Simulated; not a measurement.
# Ni2Se2Tl, PBE: a self-consistent calculation at fixed positions

Program: an electronic-structure code (development build), plane waves with its own PAW datasets. The cell matches entry 1538748 of the Crystallography Open Database, at 1.041 times its volume per atom.

## Input

Lengths are in Å, energies in eV and positions fractional. Keys for the starting density, mixing and convergence are left out.

```yaml
crystal:
  lattice:
    - [0.0, 3.91797, 0.0]
    - [3.91797, 0.0, 0.0]
    - [1.958985, 1.958985, -6.795135]
  atoms:
    - { symbol: Ni, position: [0.75, 0.25, 0.5] }
    - { symbol: Ni, position: [0.25, 0.75, 0.5] }
    - { symbol: Se, position: [0.36, 0.36, 0.28] }
    - { symbol: Se, position: [0.64, 0.64, 0.72] }
    - { symbol: Tl, position: [0.0, 0.0, 0.0] }
kpoints:
  mp_grid: { grid: [5, 5, 3], shift: [0.5, 0.5, 0.0] }
magnetization:
  spin_polarized: false
scf:
  occupations: { method: fermi_dirac, width: 0.0388 }
  lower_state_search: "off"
hamiltonian:
  pseudopotentials: { kind: paw }
  xc: pbe
basis:
  ecutwfc: 420
```

## Result

- Free energy: -34062.8330 eV per cell, -6812.5666 eV per atom (its zero depends on the PAW datasets)
- Energy extrapolated to zero smearing: -34062.8120 eV per cell
- Valence electrons: 81
- k-points at the start of the run: 24
- Spin: not polarised

Electrons near each atom are the smooth valence density's integral over a sphere (radii in Å: Ni 1.38, Se 1.40, Tl 1.40). The spheres may overlap, only waves up to 11 Å⁻¹ are summed, and the values aren't ionic charges.

| Atom | Electrons |
|---|---|
| Ni 1 | 17.55 |
| Ni 2 | 17.55 |
| Se 3 | 15.04 |
| Se 4 | 15.04 |
| Tl 5 | 11.12 |

Long-wave Fourier components of the smooth valence density, as the integral over the cell of the density times exp(-iG·r), in electrons:

| h k l | d, Å | Re | Im |
|---|---|---|---|
| 0 0 1 | 6.795 | -28.1 | 0.00 |
| 0 1 0 | 3.765 | -7.24 | 0.00 |
| 0 1 1 | 3.765 | -7.24 | 0.00 |
| 1 0 0 | 3.765 | -7.24 | 0.00 |
| 1 0 1 | 3.765 | -7.24 | 0.00 |
| 0 0 2 | 3.398 | 14.7 | 0.00 |
| 0 1 2 | 2.963 | 25.6 | 0.00 |
| 0 1 -1 | 2.963 | 25.6 | 0.00 |
| 1 0 2 | 2.963 | 25.6 | 0.00 |
| 1 0 -1 | 2.963 | 25.6 | 0.00 |
| 1 1 1 | 2.770 | 0.78 | 0.00 |
| 1 -1 0 | 2.770 | 0.78 | 0.00 |
| 1 1 0 | 2.565 | 27.1 | 0.00 |
| 1 1 2 | 2.565 | 27.1 | 0.00 |

This state isn't known to be the ground state. Spin polarisation was switched off, and a magnetic state may lie much lower.
